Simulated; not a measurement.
# MgTb, a composed functional: a self-consistent calculation at fixed positions

Program: an electronic-structure code (development build), plane waves with its own PAW datasets. The cell is a known structure type with other elements put in, at an estimated volume. It was generated, and needn't be a real material.

## Input

Lengths are in Å, energies in eV and positions fractional. Keys for the starting density, mixing and convergence are left out.

```yaml
crystal:
  lattice:
    - [3.826752, 0.0, 0.0]
    - [0.0, 3.826752, 0.0]
    - [0.0, 0.0, 3.826752]
  atoms:
    - { symbol: Mg, position: [0.0, 0.0, 0.0] }
    - { symbol: Tb, position: [0.5, 0.5, 0.5] }
kpoints:
  mp_grid: { grid: [5, 5, 5], shift: [0.0, 0.0, 0.0] }
magnetization:
  spin_polarized: false
scf:
  occupations: { method: fermi_dirac }
  lower_state_search: standard
hamiltonian:
  pseudopotentials: { kind: paw }
  xc: { exchange: r2scan, correlation: pbesol }
basis:
  ecutwfc: 500
```

## Result

- Free energy: -11891.2786 eV per cell, -5945.6393 eV per atom (its zero depends on the PAW datasets)
- Energy extrapolated to zero smearing: -11891.2039 eV per cell
- Valence electrons: 29
- k-points at the start of the run: 63 (the crystal's symmetry wasn't imposed)
- Spin: not polarised

Electrons near each atom are the smooth valence density's integral over a sphere (radii in Å: Mg 1.40, Tb 1.40). The spheres may overlap, only waves up to 11 Å⁻¹ are summed, and the values aren't ionic charges.

| Atom | Electrons |
|---|---|
| Mg 1 | 8.93 |
| Tb 2 | 16.72 |

Long-wave Fourier components of the smooth valence density, as its integral over the cell times exp(-iG·r), in electrons:

| h k l | d, Å | Re | Im |
|---|---|---|---|
| 0 0 1 | 3.827 | -5.64 | 0.00 |
| 0 1 0 | 3.827 | -5.64 | 0.00 |
| 1 0 0 | 3.827 | -5.64 | 0.00 |
| 0 1 1 | 2.706 | 17.3 | 0.00 |
| 0 1 -1 | 2.706 | 17.3 | 0.00 |
| 1 0 1 | 2.706 | 17.3 | 0.00 |
| 1 0 -1 | 2.706 | 17.3 | 0.00 |
| 1 1 0 | 2.706 | 17.3 | 0.00 |
| 1 -1 0 | 2.706 | 17.3 | 0.00 |
| 1 1 1 | 2.209 | -2.79 | 0.00 |
| 1 1 -1 | 2.209 | -2.79 | 0.00 |
| 1 -1 1 | 2.209 | -2.79 | 0.00 |
| 1 -1 -1 | 2.209 | -2.79 | 0.00 |
| 0 0 2 | 1.913 | 12.9 | 0.00 |

This state isn't known to be the ground state.
